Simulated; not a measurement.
# PtCl, a composed functional: a self-consistent calculation at fixed positions

Program: an electronic-structure code (development build), plane waves with its own PAW datasets. The cell is a known structure type with other elements put in, at an estimated volume. It was generated, and needn't be a real material.

## Input

Lengths are in Å, energies in eV and positions fractional. Keys for the starting density, mixing and convergence are left out.

```yaml
crystal:
  lattice:
    - [0.0, 2.994232, 2.994232]
    - [2.994232, 0.0, 2.994232]
    - [2.994232, 2.994232, 0.0]
  atoms:
    - { symbol: Pt, position: [0.0, 0.0, 0.0] }
    - { symbol: Cl, position: [0.5, 0.5, 0.5] }
kpoints:
  mp_grid: { grid: [3, 3, 3], shift: [0, 0, 0] }
magnetization:
  spin_polarized: false
scf:
  occupations: { method: gaussian, width: 0.2144 }
hamiltonian:
  pseudopotentials: { kind: paw }
  xc: { exchange: pbe, correlation: pbe, exx: { coeff: 0.184 } }
basis:
  ecutwfc: 420
```

## Result

The hybrid ran on the mesh above. Its free energy and density were then corrected to a 5×5×5 mesh, by adding the change that a PBE run showed between the two meshes.

- Free energy: -13599.9517 eV per cell, -6799.9759 eV per atom (its zero depends on the PAW datasets)
- Valence electrons: 25
- k-points at the start of the run: 4
- Spin: not polarised

Electrons near each atom are the smooth valence density's integral over a sphere (radii in Å: Pt 1.40, Cl 1.28). The spheres may overlap, only waves up to 11 Å⁻¹ are summed, and the values aren't ionic charges.

| Atom | Electrons |
|---|---|
| Pt 1 | 16.44 |
| Cl 2 | 6.00 |

Long-wave Fourier components of the smooth valence density, as its integral over the cell times exp(-iG·r), in electrons:

| h k l | d, Å | Re | Im |
|---|---|---|---|
| 0 1 0 | 3.457 | 8.09 | 0.00 |
| 1 0 0 | 3.457 | 8.09 | 0.00 |
| 1 1 1 | 3.457 | 8.09 | 0.00 |
| 0 0 1 | 3.457 | 8.09 | 0.00 |
| 0 1 1 | 2.994 | 14.2 | 0.00 |
| 1 0 1 | 2.994 | 14.2 | 0.00 |
| 1 1 0 | 2.994 | 14.2 | 0.00 |
| 0 1 -1 | 2.117 | 8.79 | 0.00 |
| 1 0 -1 | 2.117 | 8.79 | 0.00 |
| 1 1 2 | 2.117 | 8.79 | 0.00 |
| 1 2 1 | 2.117 | 8.79 | 0.00 |
| 1 -1 0 | 2.117 | 8.79 | 0.00 |
| 2 1 1 | 2.117 | 8.79 | 0.00 |
| 0 2 1 | 1.806 | 4.48 | 0.00 |

This state isn't known to be the ground state.
